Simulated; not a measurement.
# Na4HgAs2, a composed functional: a self-consistent calculation at fixed positions

Program: an electronic-structure code (development build), plane waves with its own PAW datasets. The cell is disordered. It was generated, and needn't be a real material.

## Input

Lengths are in Å, energies in eV and positions fractional. Keys for the starting density, mixing and convergence are left out.

```yaml
crystal:
  lattice:
    - [7.122085, 0.383265, 0.50722]
    - [0.137089, 5.26651, 0.226245]
    - [0.564779, -1.17781, 5.47812]
  atoms:
    - { symbol: Na, position: [0.74863, 0.738538, 0.050138] }
    - { symbol: Na, position: [0.096021, 0.981488, 0.300719] }
    - { symbol: Hg, position: [0.145435, 0.514727, 0.734416] }
    - { symbol: As, position: [0.866211, 0.179448, 0.805317] }
    - { symbol: As, position: [0.591013, 0.444876, 0.631751] }
    - { symbol: Na, position: [0.379983, 0.430016, 0.206091] }
    - { symbol: Na, position: [0.381193, 0.982926, 0.715053] }
kpoints:
  mp_grid: { grid: [3, 4, 4], shift: [0.5, 0.5, 0.0] }
magnetization:
  spin_polarized: false
scf:
  occupations: { method: gaussian, width: 0.2959 }
  lower_state_search: "off"
hamiltonian:
  pseudopotentials: { kind: paw }
  xc:
    exchange: { pbe: { weight: 1.0, kappa: 0.503, mu: 0.1091 } }
    correlation: lyp
basis:
  ecutwfc: 420
```

## Result

- Free energy: -29091.6097 eV per cell, -4155.9442 eV per atom (its zero depends on the PAW datasets)
- Energy extrapolated to zero smearing: -29091.5640 eV per cell
- Valence electrons: 86
- k-points at the start of the run: 24
- Spin: not polarised

Electrons near each atom are the smooth valence density's integral over a sphere (radii in Å: Na 1.40, Hg 1.40, As 1.40). The spheres may overlap, only waves up to 11 Å⁻¹ are summed, and the values aren't ionic charges.

| Atom | Electrons |
|---|---|
| Na 1 | 8.26 |
| Na 2 | 8.23 |
| Hg 3 | 18.55 |
| As 4 | 13.81 |
| As 5 | 13.80 |
| Na 6 | 8.27 |
| Na 7 | 8.29 |

Long-wave Fourier components of the smooth valence density, as its integral over the cell times exp(-iG·r), in electrons:

| h k l | d, Å | Re | Im |
|---|---|---|---|
| 1 0 0 | 7.017 | 3.32 | -4.26 |
| 0 0 1 | 5.470 | -0.69 | 29.5 |
| 0 1 0 | 5.169 | -15.6 | -8.31 |
| 1 0 1 | 4.732 | 4.13 | 12.1 |
| 1 1 0 | 4.402 | 12.3 | 4.43 |
| 0 1 -1 | 4.149 | -6.31 | 16.5 |
| 1 0 -1 | 3.990 | 8.83 | 4.45 |
| 1 -1 0 | 3.957 | 6.23 | 5.17 |
| 1 -1 1 | 3.640 | -9.02 | -16.9 |
| 2 0 0 | 3.509 | -3.71 | -5.30 |
| 1 1 -1 | 3.506 | -10.9 | 3.23 |
| 0 1 1 | 3.458 | 13.9 | -5.97 |
| 1 1 1 | 3.358 | -8.41 | 2.34 |
| 2 0 1 | 3.219 | -6.56 | 12.3 |

This state isn't known to be the ground state.
